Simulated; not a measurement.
# SrGe2Au2, a composed functional: a self-consistent calculation at fixed positions

Program: an electronic-structure code (development build), plane waves with its own PAW datasets. The cell matches entry 7209408 of the Crystallography Open Database, at 1.043 times its volume per atom.

## Input

Lengths are in Å, energies in eV and positions fractional. Keys for the starting density, mixing and convergence are left out.

```yaml
crystal:
  lattice:
    - [0.0, 4.573345, 0.0]
    - [4.573345, 0.0, 0.0]
    - [2.286672, 2.286672, -5.247685]
  atoms:
    - { symbol: Sr, position: [0.0, 0.0, 0.0] }
    - { symbol: Ge, position: [0.381, 0.381, 0.238] }
    - { symbol: Ge, position: [0.619, 0.619, 0.762] }
    - { symbol: Au, position: [0.75, 0.25, 0.5] }
    - { symbol: Au, position: [0.25, 0.75, 0.5] }
kpoints:
  mp_grid: { grid: [3, 3, 2], shift: [0, 0, 0] }
magnetization:
  spin_polarized: false
scf:
  occupations: { method: fermi_dirac }
hamiltonian:
  pseudopotentials: { kind: paw }
  xc:
    exchange: pbe
    correlation: pbe
    exx: [{ coeff: 0.204, omega: 0.827 }, { coeff: 0.033 }]
basis:
  ecutwfc: 420
```

## Result

The hybrid ran on the mesh above. Its free energy and density were then corrected to a 4×4×4 mesh, by adding the change that a PBE run showed between the two meshes.

- Free energy: -38441.9061 eV per cell, -7688.3812 eV per atom (its zero depends on the PAW datasets)
- Valence electrons: 76
- k-points at the start of the run: 8
- Spin: not polarised

Electrons near each atom are the smooth valence density's integral over a sphere (radii in Å: Sr 1.40, Ge 1.40, Au 1.40). The spheres may overlap, only waves up to 11 Å⁻¹ are summed, and the values aren't ionic charges.

| Atom | Electrons |
|---|---|
| Sr 1 | 7.97 |
| Ge 2 | 12.98 |
| Ge 3 | 12.98 |
| Au 4 | 17.90 |
| Au 5 | 17.90 |

Long-wave Fourier components of the smooth valence density, as its integral over the cell times exp(-iG·r), in electrons:

| h k l | d, Å | Re | Im |
|---|---|---|---|
| 0 0 1 | 5.248 | -22.9 | 0.00 |
| 0 1 0 | 4.193 | -10.2 | 0.00 |
| 0 1 1 | 4.193 | -10.2 | 0.00 |
| 1 0 0 | 4.193 | -10.2 | 0.00 |
| 1 0 1 | 4.193 | -10.2 | 0.00 |
| 1 1 1 | 3.234 | 0.11 | 0.00 |
| 1 -1 0 | 3.234 | 0.11 | 0.00 |
| 0 1 -1 | 2.779 | 15.6 | 0.00 |
| 1 0 -1 | 2.779 | 15.6 | 0.00 |
| 0 1 2 | 2.779 | 15.6 | 0.00 |
| 1 0 2 | 2.779 | 15.6 | 0.00 |
| 1 1 0 | 2.753 | 27.1 | 0.00 |
| 1 1 2 | 2.753 | 27.1 | 0.00 |
| 1 -1 1 | 2.753 | 27.1 | 0.00 |

This state isn't known to be the ground state.
